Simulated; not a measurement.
# Ni2Mn6F2Mg2Pt6, PBE: a self-consistent calculation at fixed positions

Program: an electronic-structure code (development build), plane waves with its own PAW datasets. The cell is a stack of two films. It was generated, and needn't be a real material.

## Input

Lengths are in Å, energies in eV and positions fractional. Keys for the starting density, mixing and convergence are left out.

```yaml
crystal:
  lattice:
    - [3.949368, 0.001974, 0.097343]
    - [0.001974, 3.892317, 0.025813]
    - [0.397716, 0.105465, 16.753769]
  atoms:
    - { symbol: Ni, position: [0.979492, 0.927391, 0.185744] }
    - { symbol: Ni, position: [0.992873, 0.942775, 0.433717] }
    - { symbol: Mn, position: [0.508656, 0.445852, 0.186895] }
    - { symbol: Mn, position: [0.500714, 0.423645, 0.440523] }
    - { symbol: Mn, position: [0.985468, 0.426867, 0.057817] }
    - { symbol: Mn, position: [0.004665, 0.439998, 0.314457] }
    - { symbol: Mn, position: [0.489781, 0.935689, 0.06229] }
    - { symbol: Mn, position: [0.505544, 0.958502, 0.317183] }
    - { symbol: F, position: [0.501771, 0.426298, 0.065946] }
    - { symbol: F, position: [0.496161, 0.440811, 0.310715] }
    - { symbol: Mg, position: [0.471099, 0.681675, 0.587058] }
    - { symbol: Mg, position: [0.458761, 0.665309, 0.817592] }
    - { symbol: Pt, position: [0.966982, 0.177898, 0.591741] }
    - { symbol: Pt, position: [0.965198, 0.161436, 0.818194] }
    - { symbol: Pt, position: [0.474217, 0.163878, 0.703943] }
    - { symbol: Pt, position: [0.472722, 0.166772, 0.935358] }
    - { symbol: Pt, position: [0.976557, 0.663546, 0.703479] }
    - { symbol: Pt, position: [0.981178, 0.67137, 0.935937] }
kpoints:
  mp_grid: { grid: [5, 5, 1], shift: [0.5, 0.0, 0.0] }
magnetization:
  spin_polarized: false
scf:
  occupations: { method: fermi_dirac }
  lower_state_search: "off"
hamiltonian:
  pseudopotentials: { kind: paw }
  xc: pbe
basis:
  ecutwfc: 420
```

## Result

- Free energy: -115663.5267 eV per cell, -6425.7515 eV per atom (its zero depends on the PAW datasets)
- Energy extrapolated to zero smearing: -115663.0097 eV per cell
- Valence electrons: 268
- k-points at the start of the run: 13
- Spin: not polarised

Electrons near each atom are the smooth valence density's integral over a sphere (radii in Å: Ni 1.38, Mn 1.40, F 0.96, Mg 1.40, Pt 1.40). The spheres may overlap, only waves up to 11 Å⁻¹ are summed, and the values aren't ionic charges.

| Atom | Electrons |
|---|---|
| Ni 1 | 17.32 |
| Ni 2 | 17.29 |
| Mn 3 | 14.39 |
| Mn 4 | 14.11 |
| Mn 5 | 14.93 |
| Mn 6 | 14.57 |
| Mn 7 | 14.91 |
| Mn 8 | 14.69 |
| F 9 | 6.85 |
| F 10 | 6.85 |
| Mg 11 | 9.21 |
| Mg 12 | 9.43 |
| Pt 13 | 16.98 |
| Pt 14 | 17.13 |
| Pt 15 | 17.15 |
| Pt 16 | 17.15 |
| Pt 17 | 17.16 |
| Pt 18 | 17.16 |

Long-wave Fourier components of the smooth valence density, as its integral over the cell times exp(-iG·r), in electrons:

| h k l | d, Å | Re | Im |
|---|---|---|---|
| 0 0 1 | 16.738 | 12.5 | -2.21 |
| 0 0 2 | 8.369 | -9.66 | 2.85 |
| 0 0 3 | 5.579 | 19.7 | -9.54 |
| 0 0 4 | 4.184 | -9.48 | 8.90 |
| 1 0 0 | 3.946 | 5.42 | 4.91 |
| 0 1 0 | 3.892 | 2.00 | -12.9 |
| 1 0 1 | 3.883 | -4.49 | 10.3 |
| 0 1 1 | 3.802 | -0.60 | 8.06 |
| 1 0 -1 | 3.800 | -7.90 | -11.2 |
| 0 1 -1 | 3.780 | -10.3 | -4.60 |
| 1 0 2 | 3.638 | 0.89 | -0.97 |
| 0 1 2 | 3.547 | 0.47 | 1.01 |
| 0 1 -2 | 3.512 | -1.28 | -2.37 |
| 1 0 -2 | 3.504 | -4.07 | -1.50 |

This state isn't known to be the ground state.
